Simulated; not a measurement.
# FeSnAg2S4, PBEsol with spin-orbit coupling: a self-consistent calculation at fixed positions

Program: an electronic-structure code (development build), plane waves with its own PAW datasets. The cell is strained, with displaced atoms. It was generated, and needn't be a real material.

## Input

Lengths are in Å, energies in eV and positions fractional. Keys for the starting density, mixing and convergence are left out.

```yaml
crystal:
  lattice:
    - [-0.056346, 5.794459, 0.272371]
    - [5.60322, -0.056346, -0.07662]
    - [2.846586, 2.609023, -5.480848]
  atoms:
    - { symbol: Fe, position: [0.992645, 0.013904, 0.977616], spin: 4, spin_axis: [0.42458, 0.38915, -0.81749] }
    - { symbol: Sn, position: [0.5212, 0.487769, 0.00098] }
    - { symbol: Ag, position: [0.225326, 0.771392, 0.508633] }
    - { symbol: Ag, position: [0.734316, 0.247913, 0.48355] }
    - { symbol: S, position: [0.351876, 0.369105, 0.753358] }
    - { symbol: S, position: [0.62051, 0.097633, 0.289102] }
    - { symbol: S, position: [0.920247, 0.860241, 0.718061] }
    - { symbol: S, position: [0.12632, 0.645635, 0.247268] }
kpoints:
  mp_grid: { grid: [4, 4, 3], shift: [0.5, 0.5, 0.5] }
magnetization:
  noncollinear: true
  spin_orbit: true
scf:
  occupations: { method: fermi_dirac }
hamiltonian:
  pseudopotentials: { kind: paw_fr }
  xc: pbesol
basis:
  ecutwfc: 420
```

## Result

- Free energy: -28989.2224 eV per cell, -3623.6528 eV per atom (its zero depends on the PAW datasets)
- Energy extrapolated to zero smearing: -28989.1688 eV per cell
- Valence electrons: 92
- k-points at the start of the run: 48
- Spin: spinor wavefunctions
- Total spin moment of the cell: about (1.4, 3.5, -1.0) μB

Electrons near each atom are the smooth valence density's integral over a sphere (radii in Å: Fe 1.40, Sn 1.40, Ag 1.40, S 1.32). The spheres may overlap, only waves up to 11 Å⁻¹ are summed, and the values aren't ionic charges. The spin moments are the program's own, under a smooth weight round each atom that overlaps its neighbours', so an atom can show some of a neighbour's spin and they needn't add up to the total.

| Atom | Electrons | Spin moment (x, y, z), μB |
|---|---|---|
| Fe 1 | 15.16 | 1.14, 2.82, -0.80 |
| Sn 2 | 12.19 | 0.00, -0.01, 0.00 |
| Ag 3 | 18.55 | 0.02, 0.05, -0.01 |
| Ag 4 | 18.32 | 0.02, 0.04, -0.01 |
| S 5 | 5.35 | 0.03, 0.08, -0.02 |
| S 6 | 5.63 | 0.02, 0.04, -0.01 |
| S 7 | 5.64 | 0.03, 0.07, -0.02 |
| S 8 | 5.29 | 0.03, 0.08, -0.02 |

Long-wave Fourier components of the smooth valence density, as its integral over the cell times exp(-iG·r), in electrons:

| h k l | d, Å | Re | Im |
|---|---|---|---|
| 0 0 1 | 5.559 | -9.49 | 1.12 |
| 1 0 0 | 5.332 | 4.95 | 0.61 |
| 0 1 1 | 5.054 | -2.75 | -0.94 |
| 0 1 0 | 4.952 | 5.90 | -1.06 |
| 1 0 1 | 4.940 | 5.58 | 4.14 |
| 1 -1 0 | 4.057 | -6.91 | -6.85 |
| 1 1 1 | 3.985 | -6.72 | -3.30 |
| 1 -1 -1 | 3.416 | 46.8 | -9.71 |
| 1 1 0 | 3.312 | 47.2 | 12.8 |
| 1 0 -1 | 3.260 | -0.50 | -2.02 |
| 1 1 2 | 3.170 | 45.1 | -6.03 |
| 1 -1 1 | 3.154 | 45.8 | 17.9 |
| 0 1 2 | 3.127 | 10.7 | 1.24 |
| 0 1 -1 | 3.055 | 1.65 | -2.64 |

This state isn't known to be the ground state.
